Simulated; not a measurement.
# Ga, PBE: a self-consistent calculation at fixed positions

Program: an electronic-structure code (development build), plane waves with its own PAW datasets. The system is an isolated atom, molecule or cluster in a periodic box.

## Input

Lengths are in Å, energies in eV and positions fractional. Keys for the starting density, mixing and convergence are left out.

```yaml
crystal:
  lattice:
    - [11.465158, 0.0, 0.0]
    - [0.0, 10.480129, 0.0]
    - [0.0, 0.0, 10.611351]
  atoms:
    - { symbol: Ga, position: [0.596147, 0.507754, 0.674411] }
kpoints:
  mp_grid: { grid: [1, 1, 1], shift: [0.0, 0.0, 0.0] }
magnetization:
  spin_polarized: false
scf:
  occupations: { method: fermi_dirac }
  lower_state_search: "off"
hamiltonian:
  pseudopotentials: { kind: paw }
  xc: pbe
basis:
  ecutwfc: 420
```

## Result

- Free energy: -3780.3822 eV per cell, -3780.3822 eV per atom (its zero depends on the PAW datasets)
- Energy extrapolated to zero smearing: -3780.2470 eV per cell
- Valence electrons: 13
- k-points at the start of the run: 1
- Spin: not polarised

Electrons near each atom are the smooth valence density's integral over a sphere (radii in Å: Ga 1.40). The spheres may overlap, only waves up to 11 Å⁻¹ are summed, and the values aren't ionic charges.

| Atom | Electrons |
|---|---|
| Ga 1 | 11.48 |

Long-wave Fourier components of the smooth valence density, as its integral over the cell times exp(-iG·r), in electrons:

| h k l | d, Å | Re | Im |
|---|---|---|---|
| 1 0 0 | 11.465 | -10.3 | 7.12 |
| 0 0 1 | 10.611 | -5.70 | 11.1 |
| 0 1 0 | 10.480 | -12.4 | 0.61 |
| 1 0 1 | 7.788 | -1.55 | -12.0 |
| 1 0 -1 | 7.788 | 10.6 | 5.69 |
| 1 1 0 | 7.735 | 9.56 | -7.32 |
| 1 -1 0 | 7.735 | 10.2 | -6.35 |
| 0 1 1 | 7.457 | 4.95 | -10.9 |
| 0 1 -1 | 7.457 | 5.99 | 10.4 |
| 1 1 1 | 6.251 | 2.06 | 11.4 |
| 1 1 -1 | 6.251 | -10.5 | -4.98 |
| 1 -1 1 | 6.251 | 0.93 | 11.6 |
| 1 -1 -1 | 6.251 | -9.96 | -5.98 |
| 2 0 0 | 5.733 | 4.04 | -10.7 |

This state isn't known to be the ground state.
